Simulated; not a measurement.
# In3La, RPBE with spin-orbit coupling: a self-consistent calculation at fixed positions

Program: an electronic-structure code (development build), plane waves with its own PAW datasets. The cell is a known structure type with other elements put in, at an estimated volume, with no exact symmetry. It was generated, and needn't be a real material.

## Input

Lengths are in Å, energies in eV and positions fractional. Keys for the starting density, mixing and convergence are left out.

```yaml
crystal:
  lattice:
    - [4.69770693, -0.02624703, -0.02231865]
    - [-0.02624703, 4.72923541, -0.04923714]
    - [-0.02231865, -0.04923714, 4.74400057]
  atoms:
    - { symbol: In, position: [0.972186, 0.514479, 0.436432] }
    - { symbol: In, position: [0.503305, 0.987977, 0.547316] }
    - { symbol: In, position: [0.481594, 0.455157, 0.014711] }
    - { symbol: La, position: [0.969347, 0.997581, 0.044876] }
kpoints:
  mp_grid: { grid: [4, 4, 4], shift: [0.0, 0.0, 0.0] }
magnetization:
  noncollinear: true
  spin_orbit: true
scf:
  occupations: { method: cold, width: 0.0683 }
hamiltonian:
  pseudopotentials: { kind: paw_fr }
  xc: rpbe
basis:
  ecutwfc: 420
```

## Result

- Free energy: -23090.7286 eV per cell, -5772.6822 eV per atom (its zero depends on the PAW datasets)
- Energy extrapolated to zero smearing: -23090.7284 eV per cell
- Valence electrons: 50
- k-points at the start of the run: 36
- Spin: spinor wavefunctions, with every site's spin moment under 0.01 μB

Electrons near each atom are the smooth valence density's integral over a sphere (radii in Å: In 1.40, La 1.40). The spheres may overlap, only waves up to 11 Å⁻¹ are summed, and the values aren't ionic charges.

| Atom | Electrons |
|---|---|
| In 1 | 11.52 |
| In 2 | 11.46 |
| In 3 | 11.48 |
| La 4 | 8.33 |

Long-wave Fourier components of the smooth valence density, as its integral over the cell times exp(-iG·r), in electrons:

| h k l | d, Å | Re | Im |
|---|---|---|---|
| 0 0 1 | 4.743 | -2.19 | -3.90 |
| 0 1 0 | 4.728 | -2.70 | -1.04 |
| 1 0 0 | 4.697 | -3.34 | 2.15 |
| 0 1 -1 | 3.384 | -3.62 | -8.60 |
| 1 0 -1 | 3.354 | -4.04 | 4.58 |
| 1 -1 0 | 3.351 | -3.44 | -1.89 |
| 1 0 1 | 3.322 | -2.70 | -7.66 |
| 0 1 1 | 3.314 | -3.81 | 1.51 |
| 1 1 0 | 3.314 | -4.29 | 3.00 |
| 1 -1 1 | 2.747 | 21.9 | -0.50 |
| 1 1 -1 | 2.744 | 22.1 | 5.05 |
| 1 -1 -1 | 2.727 | 23.4 | 1.39 |
| 1 1 1 | 2.689 | 22.2 | 3.33 |
| 0 0 2 | 2.372 | 16.9 | -1.44 |

This state isn't known to be the ground state.
